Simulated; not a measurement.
# TiB2, a composed functional: a self-consistent calculation at fixed positions

Program: an electronic-structure code (development build), plane waves with its own PAW datasets. The cell is strained, with displaced atoms. It was generated, and needn't be a real material.

## Input

Lengths are in Å, energies in eV and positions fractional. Keys for the starting density, mixing and convergence are left out.

```yaml
crystal:
  lattice:
    - [1.500166, 2.581101, -0.038214]
    - [-1.536036, 2.601811, -0.032033]
    - [-0.006602, -0.043323, 3.245817]
  atoms:
    - { symbol: Ti, position: [0.043043, 0.91957, 0.004894], spin: 1.0 }
    - { symbol: B, position: [0.298238, 0.307774, 0.506316] }
    - { symbol: B, position: [0.672818, 0.638448, 0.503142] }
kpoints:
  mp_grid: { grid: [4, 4, 3], shift: [0, 0, 0] }
magnetization:
  spin_polarized: true
scf:
  occupations: { method: methfessel_paxton, width: 0.0335 }
hamiltonian:
  pseudopotentials: { kind: paw }
  xc:
    exchange: pbe
    correlation: pbe
    exx: { coeff: 0.258, omega: 0.207 }
basis:
  ecutwfc: 420
```

## Result

The hybrid ran on the mesh above. Its free energy and density were then corrected to a 7×7×6 mesh, by adding the change that a PBE run showed between the two meshes.

- Free energy: -2814.1776 eV per cell, -938.0592 eV per atom (its zero depends on the PAW datasets)
- Valence electrons: 18
- k-points at the start of the run: 26
- Spin: collinear, with every site's spin moment under 0.01 μB

Electrons near each atom are the smooth valence density's integral over a sphere (radii in Å: Ti 1.40, B 1.15). The spheres may overlap, only waves up to 11 Å⁻¹ are summed, and the values aren't ionic charges.

| Atom | Electrons |
|---|---|
| Ti 1 | 11.44 |
| B 2 | 3.50 |
| B 3 | 3.50 |

Long-wave Fourier components of the smooth valence density, as its integral over the cell times exp(-iG·r), in electrons:

| h k l | d, Å | Re | Im |
|---|---|---|---|
| 0 0 1 | 3.245 | 4.59 | -0.14 |
| 0 1 0 | 2.635 | 4.47 | 2.95 |
| 1 0 0 | 2.604 | 5.30 | -1.80 |
| 1 1 0 | 2.591 | 4.86 | 1.13 |
| 0 1 -1 | 2.056 | 4.84 | 2.63 |
| 1 1 -1 | 2.052 | 5.47 | 1.51 |
| 1 0 -1 | 2.048 | 5.17 | -1.10 |
| 0 1 1 | 2.036 | 4.92 | 2.29 |
| 1 0 1 | 2.014 | 4.95 | -1.38 |
| 1 1 1 | 1.998 | 5.26 | 1.11 |
| 0 0 2 | 1.623 | 3.79 | -0.23 |
| 1 -1 0 | 1.518 | 2.23 | -2.10 |
| 1 2 0 | 1.510 | 2.32 | 2.05 |
| 2 1 0 | 1.492 | 2.95 | -0.08 |

This state isn't known to be the ground state.
